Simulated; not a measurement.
# Ce2Pt2Si4, r2SCAN: a self-consistent calculation at fixed positions

Program: an electronic-structure code (development build), plane waves with its own PAW datasets. The cell matches entry 1527722 of the Crystallography Open Database, at 0.989 times its volume per atom.

## Input

Lengths are in Å, energies in eV and positions fractional. Keys for the starting density, mixing and convergence are left out.

```yaml
crystal:
  lattice:
    - [4.271816, 0.0, 0.0]
    - [2.135908, -8.327451, 0.0]
    - [0.0, 0.0, -4.222005]
  atoms:
    - { symbol: Ce, position: [0.107, 0.786, 0.75] }
    - { symbol: Ce, position: [0.893, 0.214, 0.25] }
    - { symbol: Pt, position: [0.316, 0.368, 0.75] }
    - { symbol: Pt, position: [0.684, 0.632, 0.25] }
    - { symbol: Si, position: [0.749, 0.502, 0.75] }
    - { symbol: Si, position: [0.251, 0.498, 0.25] }
    - { symbol: Si, position: [0.457, 0.086, 0.75] }
    - { symbol: Si, position: [0.543, 0.914, 0.25] }
kpoints:
  mp_grid: { grid: [4, 2, 4], shift: [0.0, 0.5, 0.0] }
magnetization:
  spin_polarized: false
scf:
  occupations: { method: fermi_dirac, width: 0.0383 }
  lower_state_search: standard
hamiltonian:
  pseudopotentials: { kind: paw }
  xc: r2scan
basis:
  ecutwfc: 500
```

## Result

- Free energy: -40817.3324 eV per cell, -5102.1665 eV per atom (its zero depends on the PAW datasets)
- Energy extrapolated to zero smearing: -40817.3165 eV per cell
- Valence electrons: 76
- k-points at the start of the run: 12
- Spin: not polarised

Electrons near each atom are the smooth valence density's integral over a sphere (radii in Å: Ce 1.40, Pt 1.40, Si 1.40). The spheres may overlap, only waves up to 11 Å⁻¹ are summed, and the values aren't ionic charges.

| Atom | Electrons |
|---|---|
| Ce 1 | 9.28 |
| Ce 2 | 9.28 |
| Pt 3 | 17.53 |
| Pt 4 | 17.53 |
| Si 5 | 3.94 |
| Si 6 | 3.94 |
| Si 7 | 3.49 |
| Si 8 | 3.49 |

Long-wave Fourier components of the smooth valence density, as its integral over the cell times exp(-iG·r), in electrons:

| h k l | d, Å | Re | Im |
|---|---|---|---|
| 0 1 0 | 8.328 | -18.9 | 0.00 |
| 0 2 0 | 4.164 | -8.91 | 0.00 |
| 1 0 0 | 4.138 | -4.12 | 0.00 |
| 1 1 0 | 4.138 | -4.12 | 0.00 |
| 0 1 1 | 3.766 | 8.77 | 0.00 |
| 0 1 -1 | 3.766 | -8.77 | 0.00 |
| 1 2 0 | 3.386 | 16.2 | 0.00 |
| 1 -1 0 | 3.386 | 16.2 | 0.00 |
| 0 2 1 | 2.965 | -23.3 | 0.00 |
| 0 2 -1 | 2.965 | 23.3 | 0.00 |
| 1 0 1 | 2.955 | 23.5 | 0.00 |
| 1 0 -1 | 2.955 | -23.5 | 0.00 |
| 1 1 1 | 2.955 | -23.5 | 0.00 |
| 1 1 -1 | 2.955 | 23.5 | 0.00 |

This state isn't known to be the ground state.
